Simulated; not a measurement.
# EuHg2Al2, r2SCAN: a self-consistent calculation at fixed positions

Program: an electronic-structure code (development build), plane waves with its own PAW datasets. The cell is a known structure type with other elements put in, at an estimated volume. It was generated, and needn't be a real material.

## Input

Lengths are in Å, energies in eV and positions fractional. Keys for the starting density, mixing and convergence are left out.

```yaml
crystal:
  lattice:
    - [2.228622, 3.860083, 0.0]
    - [-2.228622, 3.860083, 0.0]
    - [0.0, 0.0, 7.567524]
  atoms:
    - { symbol: Eu, position: [0.0, 0.0, 0.0] }
    - { symbol: Hg, position: [0.3333, 0.3334, 0.26] }
    - { symbol: Hg, position: [0.6667, 0.6666, 0.74] }
    - { symbol: Al, position: [0.3333, 0.3334, 0.62] }
    - { symbol: Al, position: [0.6667, 0.6666, 0.38] }
kpoints:
  mp_grid: { grid: [5, 5, 3], shift: [0.0, 0.0, 0.5] }
magnetization:
  spin_polarized: false
scf:
  occupations: { method: fermi_dirac }
  lower_state_search: standard
hamiltonian:
  pseudopotentials: { kind: paw }
  xc: r2scan
basis:
  ecutwfc: 500
```

## Result

- Free energy: -37510.1045 eV per cell, -7502.0209 eV per atom (its zero depends on the PAW datasets)
- Energy extrapolated to zero smearing: -37510.0009 eV per cell
- Valence electrons: 63
- k-points at the start of the run: 24
- Spin: not polarised

Electrons near each atom are the smooth valence density's integral over a sphere (radii in Å: Eu 1.40, Hg 1.40, Al 1.40). The spheres may overlap, only waves up to 11 Å⁻¹ are summed, and the values aren't ionic charges.

| Atom | Electrons |
|---|---|
| Eu 1 | 14.62 |
| Hg 2 | 18.78 |
| Hg 3 | 18.78 |
| Al 4 | 1.91 |
| Al 5 | 1.91 |

Long-wave Fourier components of the smooth valence density, as its integral over the cell times exp(-iG·r), in electrons:

| h k l | d, Å | Re | Im |
|---|---|---|---|
| 0 0 1 | 7.567 | 9.45 | 0.00 |
| 0 1 0 | 3.860 | -4.38 | 0.00 |
| 1 0 0 | 3.860 | -4.36 | 0.00 |
| 1 1 0 | 3.860 | -4.36 | 0.00 |
| 0 0 2 | 3.784 | -17.6 | 0.00 |
| 0 1 1 | 3.439 | -11.0 | 0.00 |
| 0 1 -1 | 3.439 | 35.1 | 0.00 |
| 1 0 1 | 3.439 | -11.0 | 0.00 |
| 1 0 -1 | 3.439 | 35.1 | 0.00 |
| 1 1 1 | 3.439 | 35.1 | 0.00 |
| 1 1 -1 | 3.439 | -11.0 | 0.00 |
| 0 1 2 | 2.702 | 22.0 | 0.00 |
| 0 1 -2 | 2.702 | 17.9 | 0.00 |
| 1 0 2 | 2.702 | 22.0 | 0.00 |

This state isn't known to be the ground state.
